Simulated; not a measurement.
# V2, PBE: a self-consistent calculation at fixed positions

Program: an electronic-structure code (development build), plane waves with its own PAW datasets. The system is an isolated atom, molecule or cluster in a periodic box.

## Input

Lengths are in Å, energies in eV and positions fractional. Keys for the starting density, mixing and convergence are left out.

```yaml
crystal:
  lattice:
    - [7.42891, 0.0, 0.0]
    - [0.0, 9.453758, 0.0]
    - [0.0, 0.0, 8.384228]
  atoms:
    - { symbol: V, position: [0.950305, 0.24164, 0.99615] }
    - { symbol: V, position: [0.234446, 0.050344, 0.065998] }
kpoints:
  mp_grid: { grid: [1, 1, 1], shift: [0.0, 0.0, 0.0] }
magnetization:
  spin_polarized: false
scf:
  occupations: { method: fermi_dirac }
  lower_state_search: "off"
hamiltonian:
  pseudopotentials: { kind: paw }
  xc: pbe
basis:
  ecutwfc: 420
```

## Result

- Free energy: -5812.4276 eV per cell, -2906.2138 eV per atom (its zero depends on the PAW datasets)
- Energy extrapolated to zero smearing: -5812.0507 eV per cell
- Valence electrons: 26
- k-points at the start of the run: 1
- Spin: not polarised

Electrons near each atom are the smooth valence density's integral over a sphere (radii in Å: V 1.40). The spheres may overlap, only waves up to 11 Å⁻¹ are summed, and the values aren't ionic charges.

| Atom | Electrons |
|---|---|
| V 1 | 11.57 |
| V 2 | 11.57 |

Long-wave Fourier components of the smooth valence density, as its integral over the cell times exp(-iG·r), in electrons:

| h k l | d, Å | Re | Im |
|---|---|---|---|
| 0 1 0 | 9.454 | 12.4 | -16.1 |
| 0 0 1 | 8.384 | 23.0 | -4.56 |
| 1 0 0 | 7.429 | 12.6 | -8.23 |
| 0 1 1 | 6.273 | 9.38 | -19.0 |
| 0 1 -1 | 6.273 | 11.8 | -10.4 |
| 1 1 0 | 5.841 | 1.57 | -21.4 |
| 1 -1 0 | 5.841 | 2.16 | 0.76 |
| 1 0 1 | 5.560 | 7.19 | -7.06 |
| 1 0 -1 | 5.560 | 16.1 | -6.52 |
| 1 1 1 | 4.793 | -2.25 | -18.3 |
| 1 1 -1 | 4.793 | 5.58 | -20.3 |
| 1 -1 1 | 4.793 | -2.40 | -0.34 |
| 1 -1 -1 | 4.793 | 5.59 | 3.29 |
| 0 2 0 | 4.727 | -2.06 | -7.61 |

This state isn't known to be the ground state.
